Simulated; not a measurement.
# Sc2Si2Zn2, PBE: a self-consistent calculation at fixed positions

Program: an electronic-structure code (development build), plane waves with its own PAW datasets. The cell is a known structure type with other elements put in, at an estimated volume. It was generated, and needn't be a real material.

## Input

Lengths are in Å, energies in eV and positions fractional. Keys for the starting density, mixing and convergence are left out.

```yaml
crystal:
  lattice:
    - [0.0, 3.828464, 0.0]
    - [3.828464, 0.0, 0.0]
    - [1.914232, 1.914232, -7.000106]
  atoms:
    - { symbol: Sc, position: [0.5, 0.0, 0.0] }
    - { symbol: Sc, position: [0.0, 0.5, 0.0] }
    - { symbol: Si, position: [0.12, 0.12, 0.76] }
    - { symbol: Si, position: [0.88, 0.88, 0.24] }
    - { symbol: Zn, position: [0.3249, 0.3249, 0.3502] }
    - { symbol: Zn, position: [0.6751, 0.6751, 0.6498] }
kpoints:
  mp_grid: { grid: [5, 5, 3], shift: [0.0, 0.0, 0.5] }
magnetization:
  spin_polarized: false
scf:
  occupations: { method: methfessel_paxton, width: 0.0226 }
  lower_state_search: "off"
hamiltonian:
  pseudopotentials: { kind: paw }
  xc: pbe
basis:
  ecutwfc: 420
```

## Result

- Free energy: -12180.0623 eV per cell, -2030.0104 eV per atom (its zero depends on the PAW datasets)
- Energy extrapolated to zero smearing: -12180.0622 eV per cell
- Valence electrons: 54
- k-points at the start of the run: 24
- Spin: not polarised

Electrons near each atom are the smooth valence density's integral over a sphere (radii in Å: Sc 1.40, Si 1.40, Zn 1.40). The spheres may overlap, only waves up to 11 Å⁻¹ are summed, and the values aren't ionic charges.

| Atom | Electrons |
|---|---|
| Sc 1 | 10.17 |
| Sc 2 | 10.17 |
| Si 3 | 3.45 |
| Si 4 | 3.45 |
| Zn 5 | 11.06 |
| Zn 6 | 11.06 |

Long-wave Fourier components of the smooth valence density, as its integral over the cell times exp(-iG·r), in electrons:

| h k l | d, Å | Re | Im |
|---|---|---|---|
| 0 0 1 | 7.000 | 6.89 | 0.00 |
| 0 1 0 | 3.693 | -5.86 | 0.00 |
| 0 1 1 | 3.693 | -5.86 | 0.00 |
| 1 0 0 | 3.693 | -5.86 | 0.00 |
| 1 0 1 | 3.693 | -5.86 | 0.00 |
| 0 0 2 | 3.500 | 5.71 | 0.00 |
| 0 1 2 | 2.960 | 15.3 | 0.00 |
| 0 1 -1 | 2.960 | 15.3 | 0.00 |
| 1 0 2 | 2.960 | 15.3 | 0.00 |
| 1 0 -1 | 2.960 | 15.3 | 0.00 |
| 1 1 1 | 2.707 | 5.76 | 0.00 |
| 1 -1 0 | 2.707 | 5.78 | 0.00 |
| 1 1 0 | 2.525 | -19.6 | 0.00 |
| 1 1 2 | 2.525 | -19.6 | 0.00 |

This state isn't known to be the ground state.
